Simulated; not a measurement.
# EuCuGa3, r2SCAN: a self-consistent calculation at fixed positions

Program: an electronic-structure code (development build), plane waves with its own PAW datasets. The cell is strained, with displaced atoms. It was generated, and needn't be a real material.

## Input

Lengths are in Å, energies in eV and positions fractional. Keys for the starting density, mixing and convergence are left out.

```yaml
crystal:
  lattice:
    - [0.043351, 4.244543, 0.043144]
    - [4.252679, 0.043351, 0.0341]
    - [2.10522, 2.089801, -5.323481]
  atoms:
    - { symbol: Eu, position: [0.131347, 0.227337, 0.701122] }
    - { symbol: Cu, position: [0.51122, 0.490332, 0.984999] }
    - { symbol: Ga, position: [0.933636, 0.347609, 0.174149] }
    - { symbol: Ga, position: [0.34872, 0.876313, 0.217632] }
    - { symbol: Ga, position: [0.793893, 0.700497, 0.472319] }
kpoints:
  mp_grid: { grid: [5, 5, 4], shift: [0.0, 0.5, 0.0] }
magnetization:
  spin_polarized: false
scf:
  occupations: { method: methfessel_paxton, width: 0.0724 }
hamiltonian:
  pseudopotentials: { kind: paw }
  xc: r2scan
basis:
  ecutwfc: 500
```

## Result

- Free energy: -26776.2264 eV per cell, -5355.2453 eV per atom (its zero depends on the PAW datasets)
- Energy extrapolated to zero smearing: -26776.2257 eV per cell
- Valence electrons: 75
- k-points at the start of the run: 51
- Spin: not polarised

Electrons near each atom are the smooth valence density's integral over a sphere (radii in Å: Eu 1.40, Cu 1.40, Ga 1.40). The spheres may overlap, only waves up to 11 Å⁻¹ are summed, and the values aren't ionic charges.

| Atom | Electrons |
|---|---|
| Eu 1 | 14.74 |
| Cu 2 | 18.71 |
| Ga 3 | 12.25 |
| Ga 4 | 12.22 |
| Ga 5 | 12.29 |

Long-wave Fourier components of the smooth valence density, as its integral over the cell times exp(-iG·r), in electrons:

| h k l | d, Å | Re | Im |
|---|---|---|---|
| 0 0 1 | 5.361 | 9.43 | -8.50 |
| 0 1 0 | 3.974 | -16.4 | -3.98 |
| 1 0 0 | 3.973 | -1.86 | -1.76 |
| 0 1 1 | 3.931 | -2.19 | -11.0 |
| 1 0 1 | 3.919 | -12.8 | -2.78 |
| 1 1 1 | 3.034 | 15.1 | -6.21 |
| 1 -1 0 | 2.974 | 12.9 | 1.56 |
| 1 0 -1 | 2.761 | -19.2 | -7.00 |
| 0 1 -1 | 2.757 | -22.2 | -7.10 |
| 0 1 2 | 2.715 | -30.8 | 9.84 |
| 1 0 2 | 2.707 | -22.7 | 8.72 |
| 0 0 2 | 2.680 | 1.91 | -9.77 |
| 1 1 0 | 2.670 | -0.48 | -23.8 |
| 1 1 2 | 2.612 | -4.11 | 20.8 |

This state isn't known to be the ground state.
